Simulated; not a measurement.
# N6FeC6Ag3, r2SCAN: a self-consistent calculation at fixed positions

Program: an electronic-structure code (development build), plane waves with its own PAW datasets. The cell matches entry 4124085 of the Crystallography Open Database, at 0.985 times its volume per atom.

## Input

Lengths are in Å, energies in eV and positions fractional. Keys for the starting density, mixing and convergence are left out.

```yaml
crystal:
  lattice:
    - [6.68296284, 0.0, 0.0]
    - [-3.34148142, 5.78761973, 0.0]
    - [0.0, 0.0, 7.48127306]
  atoms:
    - { symbol: "N", position: [0.34271, 0.0, 0.26911] }
    - { symbol: "N", position: [0.0, 0.34271, 0.26911] }
    - { symbol: "N", position: [0.65729, 0.65729, 0.26911] }
    - { symbol: "N", position: [0.0, 0.65729, 0.73089] }
    - { symbol: "N", position: [0.65729, 0.0, 0.73089] }
    - { symbol: "N", position: [0.34271, 0.34271, 0.73089] }
    - { symbol: Fe, position: [0.0, 0.0, 0.0] }
    - { symbol: C, position: [0.22468, 0.0, 0.15765] }
    - { symbol: C, position: [0.0, 0.22468, 0.15765] }
    - { symbol: C, position: [0.77532, 0.77532, 0.15765] }
    - { symbol: C, position: [0.0, 0.77532, 0.84235] }
    - { symbol: C, position: [0.77532, 0.0, 0.84235] }
    - { symbol: C, position: [0.22468, 0.22468, 0.84235] }
    - { symbol: Ag, position: [0.5, 0.0, 0.5] }
    - { symbol: Ag, position: [0.0, 0.5, 0.5] }
    - { symbol: Ag, position: [0.5, 0.5, 0.5] }
kpoints:
  mp_grid: { grid: [3, 3, 3], shift: [0.0, 0.0, 0.5] }
magnetization:
  spin_polarized: false
scf:
  occupations: { method: fermi_dirac }
  lower_state_search: "off"
hamiltonian:
  pseudopotentials: { kind: paw }
  xc: r2scan
basis:
  ecutwfc: 500
```

## Result

- Free energy: -31109.6871 eV per cell, -1944.3554 eV per atom (its zero depends on the PAW datasets)
- Energy extrapolated to zero smearing: -31109.5539 eV per cell
- Valence electrons: 127
- k-points at the start of the run: 7
- Spin: not polarised

Electrons near each atom are the smooth valence density's integral over a sphere (radii in Å: N 1.02, Fe 1.40, C 1.06, Ag 1.40). The spheres may overlap, only waves up to 11 Å⁻¹ are summed, and the values aren't ionic charges.

| Atom | Electrons |
|---|---|
| N 1 | 5.43 |
| N 2 | 5.43 |
| N 3 | 5.43 |
| N 4 | 5.43 |
| N 5 | 5.43 |
| N 6 | 5.43 |
| Fe 7 | 17.32 |
| C 8 | 4.68 |
| C 9 | 4.68 |
| C 10 | 4.68 |
| C 11 | 4.68 |
| C 12 | 4.68 |
| C 13 | 4.68 |
| Ag 14 | 18.15 |
| Ag 15 | 18.15 |
| Ag 16 | 18.15 |

Long-wave Fourier components of the smooth valence density, as its integral over the cell times exp(-iG·r), in electrons:

| h k l | d, Å | Re | Im |
|---|---|---|---|
| 0 0 1 | 7.481 | -29.1 | 0.00 |
| 0 1 0 | 5.788 | 5.66 | 0.00 |
| 1 0 0 | 5.788 | 5.66 | 0.00 |
| 1 -1 0 | 5.788 | 5.66 | 0.00 |
| 0 1 1 | 4.578 | 33.8 | 0.00 |
| 0 1 -1 | 4.578 | 33.8 | 0.00 |
| 1 0 1 | 4.578 | 33.8 | 0.00 |
| 1 0 -1 | 4.578 | 33.8 | 0.00 |
| 1 -1 1 | 4.578 | 33.8 | 0.00 |
| 1 -1 -1 | 4.578 | 33.8 | 0.00 |
| 0 0 2 | 3.741 | 26.7 | 0.00 |
| 1 1 0 | 3.341 | -15.3 | 0.00 |
| 1 -2 0 | 3.341 | -15.3 | 0.00 |
| 2 -1 0 | 3.341 | -15.3 | 0.00 |

This state isn't known to be the ground state.
